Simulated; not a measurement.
# Fe4, r2SCAN +U: a self-consistent calculation at fixed positions

Program: an electronic-structure code (development build), plane waves with its own PAW datasets. The cell is a known structure type with other elements put in, then strained and with its atoms displaced. It was generated, and needn't be a real material.

## Input

Lengths are in Å, energies in eV and positions fractional. Keys for the starting density, mixing and convergence are left out.

```yaml
crystal:
  lattice:
    - [3.721094, 0.097691, 0.003138]
    - [0.097691, 3.697957, 0.039317]
    - [0.003138, 0.039317, 3.745824]
  atoms:
    - { symbol: Fe, position: [0.985057, 0.516149, 0.502837], spin: 4.0 }
    - { symbol: Fe, position: [0.485016, 0.00895, 0.486497], spin: 4.0 }
    - { symbol: Fe, position: [0.509538, 0.523044, 0.002754], spin: 4.0 }
    - { symbol: Fe, position: [0.976815, 0.002672, 0.986383], spin: 4.0 }
kpoints:
  mp_grid: { grid: [5, 5, 5], shift: [0.0, 0.5, 0.0] }
magnetization:
  spin_polarized: true
scf:
  occupations: { method: cold, width: 0.0439 }
hamiltonian:
  pseudopotentials: { kind: paw }
  xc: r2scan
  hubbard:
    projectors: all-electron-ortho-atomic
    sites: [{ species: Fe, l: d, u: 3.29, j: 0.57 }]
basis:
  ecutwfc: 500
```

## Result

- Free energy: -17937.1686 eV per cell, -4484.2921 eV per atom (its zero depends on the PAW datasets)
- Energy extrapolated to zero smearing: -17937.1688 eV per cell
- Valence electrons: 64
- k-points at the start of the run: 63
- Spin: collinear
- Total spin moment of the cell: about 11.7 μB

Electrons near each atom are the smooth valence density's integral over a sphere (radii in Å: Fe 1.40). The spheres may overlap, only waves up to 11 Å⁻¹ are summed, and the values aren't ionic charges. The spin moments are the program's own, from other spheres that don't overlap.

| Atom | Electrons | Spin moment, μB |
|---|---|---|
| Fe 1 | 15.68 | 2.97 |
| Fe 2 | 15.69 | 2.92 |
| Fe 3 | 15.69 | 2.96 |
| Fe 4 | 15.69 | 2.92 |

Long-wave Fourier components of the smooth valence density, as its integral over the cell times exp(-iG·r), in electrons:

| h k l | d, Å | Re | Im |
|---|---|---|---|
| 1 0 0 | 3.717 | -0.12 | 2.62 |
| 0 1 0 | 3.693 | 0.19 | 2.19 |
| 1 1 0 | 2.692 | -0.30 | -1.13 |
| 0 1 1 | 2.658 | 0.03 | 0.88 |
| 1 0 1 | 2.639 | -0.38 | 4.32 |
| 1 0 -1 | 2.637 | 0.07 | 0.00 |
| 0 1 -1 | 2.603 | 0.11 | 0.86 |
| 1 -1 0 | 2.554 | 0.14 | -1.01 |
| 1 1 1 | 2.203 | 36.2 | 0.82 |
| 1 1 -1 | 2.170 | 36.0 | -1.63 |
| 1 -1 -1 | 2.124 | 35.2 | 4.05 |
| 1 -1 1 | 2.096 | 34.4 | 6.34 |
| 0 0 2 | 1.873 | 31.2 | 2.11 |
| 2 0 0 | 1.859 | 30.6 | 4.22 |

This state isn't known to be the ground state.
